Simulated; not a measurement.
# F6PdZn, LC-ωPBE: a self-consistent calculation at fixed positions

Program: an electronic-structure code (development build), plane waves with its own PAW datasets. The cell is strained, with displaced atoms. It was generated, and needn't be a real material.

## Input

Lengths are in Å, energies in eV and positions fractional. Keys for the starting density, mixing and convergence are left out.

```yaml
crystal:
  lattice:
    - [2.326388, 4.239062, 0.027281]
    - [-2.466423, 4.319911, 0.055497]
    - [0.020666, -2.808933, 4.388359]
  atoms:
    - { symbol: F, position: [0.23369, 0.638715, 0.765428] }
    - { symbol: F, position: [0.915328, 0.242188, 0.775991] }
    - { symbol: F, position: [0.644207, 0.897824, 0.782388] }
    - { symbol: F, position: [0.763588, 0.365737, 0.224409] }
    - { symbol: F, position: [0.11613, 0.736503, 0.22418] }
    - { symbol: F, position: [0.370139, 0.090413, 0.23391] }
    - { symbol: Pd, position: [0.991456, 0.996752, 0.002983] }
    - { symbol: Zn, position: [0.516413, 0.495063, 0.509605] }
kpoints:
  mp_grid: { grid: [3, 3, 2], shift: [0, 0, 0] }
magnetization:
  spin_polarized: false
scf:
  occupations: { method: fermi_dirac }
hamiltonian:
  pseudopotentials: { kind: paw }
  xc: lc_wpbe
basis:
  ecutwfc: 420
```

## Result

The hybrid ran on the mesh above. Its free energy and density were then corrected to a 5×5×4 mesh, by adding the change that a PBE run showed between the two meshes.

- Free energy: -15142.4222 eV per cell, -1892.8028 eV per atom (its zero depends on the PAW datasets)
- Valence electrons: 72
- k-points at the start of the run: 10
- Spin: not polarised

Electrons near each atom are the smooth valence density's integral over a sphere (radii in Å: F 0.96, Pd 1.40, Zn 1.40). The spheres may overlap, only waves up to 11 Å⁻¹ are summed, and the values aren't ionic charges.

| Atom | Electrons |
|---|---|
| F 1 | 6.84 |
| F 2 | 6.79 |
| F 3 | 6.90 |
| F 4 | 6.87 |
| F 5 | 6.82 |
| F 6 | 6.81 |
| Pd 7 | 19.70 |
| Zn 8 | 11.56 |

Long-wave Fourier components of the smooth valence density, as its integral over the cell times exp(-iG·r), in electrons:

| h k l | d, Å | Re | Im |
|---|---|---|---|
| 0 0 1 | 4.415 | 9.87 | 0.26 |
| 0 1 0 | 4.061 | 5.89 | 0.45 |
| 1 1 -1 | 4.047 | 6.36 | 1.27 |
| 1 0 0 | 3.936 | 6.95 | 1.03 |
| 1 1 0 | 3.625 | 25.2 | 0.12 |
| 0 1 -1 | 3.539 | 25.7 | 0.90 |
| 1 0 -1 | 3.500 | 25.8 | -0.01 |
| 0 1 1 | 2.635 | 14.9 | 0.35 |
| 1 1 -2 | 2.594 | 14.6 | 3.02 |
| 1 0 1 | 2.581 | 14.5 | 0.75 |
| 1 2 -1 | 2.487 | 5.02 | 0.65 |
| 2 1 -1 | 2.415 | 2.32 | 0.84 |
| 1 -1 0 | 2.395 | 2.24 | 0.15 |
| 1 1 1 | 2.272 | 0.41 | 1.22 |

This state isn't known to be the ground state.
